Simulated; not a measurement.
# Bi2O6Al2, a composed functional: a self-consistent calculation at fixed positions

Program: an electronic-structure code (development build), plane waves with its own PAW datasets. The cell matches entry 4002369 of the Crystallography Open Database, at 0.994 times its volume per atom.

## Input

Lengths are in Å, energies in eV and positions fractional. Keys for the starting density, mixing and convergence are left out.

```yaml
crystal:
  lattice:
    - [2.68231073, 1.54863119, 4.45544833]
    - [-2.68231073, 1.54863119, 4.45544833]
    - [0.0, -3.09726237, 4.45544833]
  atoms:
    - { symbol: Bi, position: [0.0, 0.0, 0.0] }
    - { symbol: Bi, position: [0.5, 0.5, 0.5] }
    - { symbol: O, position: [0.4907, 0.4354, 0.9482] }
    - { symbol: O, position: [0.9482, 0.4907, 0.4354] }
    - { symbol: O, position: [0.4354, 0.9482, 0.4907] }
    - { symbol: O, position: [0.4482, 0.9354, 0.9907] }
    - { symbol: O, position: [0.9354, 0.9907, 0.4482] }
    - { symbol: O, position: [0.9907, 0.4482, 0.9354] }
    - { symbol: Al, position: [0.2222, 0.2222, 0.2222] }
    - { symbol: Al, position: [0.7222, 0.7222, 0.7222] }
kpoints:
  mp_grid: { grid: [4, 4, 4], shift: [0.0, 0.0, 0.0] }
magnetization:
  spin_polarized: false
scf:
  occupations: { method: fermi_dirac, width: 0.0136 }
  lower_state_search: "off"
hamiltonian:
  pseudopotentials: { kind: paw }
  xc: { exchange: { slater: 0.11, b88: 0.89 }, correlation: pbe }
basis:
  ecutwfc: 420
```

## Result

- Free energy: -29256.9236 eV per cell, -2925.6924 eV per atom (its zero depends on the PAW datasets)
- Energy extrapolated to zero smearing: -29256.9236 eV per cell
- Valence electrons: 72
- k-points at the start of the run: 13
- Spin: not polarised

Electrons near each atom are the smooth valence density's integral over a sphere (radii in Å: Bi 1.40, O 0.95, Al 1.40). The spheres may overlap, only waves up to 11 Å⁻¹ are summed, and the values aren't ionic charges.

| Atom | Electrons |
|---|---|
| Bi 1 | 12.71 |
| Bi 2 | 12.71 |
| O 3 | 5.78 |
| O 4 | 5.78 |
| O 5 | 5.78 |
| O 6 | 5.78 |
| O 7 | 5.78 |
| O 8 | 5.78 |
| Al 9 | 3.82 |
| Al 10 | 3.82 |

Long-wave Fourier components of the smooth valence density, as its integral over the cell times exp(-iG·r), in electrons:

| h k l | d, Å | Re | Im |
|---|---|---|---|
| 0 1 1 | 3.815 | 9.57 | -6.65 |
| 1 0 1 | 3.815 | 9.57 | -6.65 |
| 1 1 0 | 3.815 | 9.57 | -6.65 |
| 1 1 2 | 2.713 | 9.51 | -6.13 |
| 1 2 1 | 2.713 | 9.51 | -6.13 |
| 2 1 1 | 2.713 | 9.51 | -6.13 |
| 0 1 -1 | 2.682 | 5.79 | 0.00 |
| 1 0 -1 | 2.682 | 5.79 | 0.00 |
| 1 -1 0 | 2.682 | 5.79 | 0.00 |
| 0 1 2 | 2.298 | 3.55 | -3.48 |
| 1 0 2 | 2.298 | -3.55 | 3.48 |
| 0 2 1 | 2.298 | -3.55 | 3.48 |
| 2 0 1 | 2.298 | 3.55 | -3.48 |
| 1 2 0 | 2.298 | 3.55 | -3.48 |

This state isn't known to be the ground state.
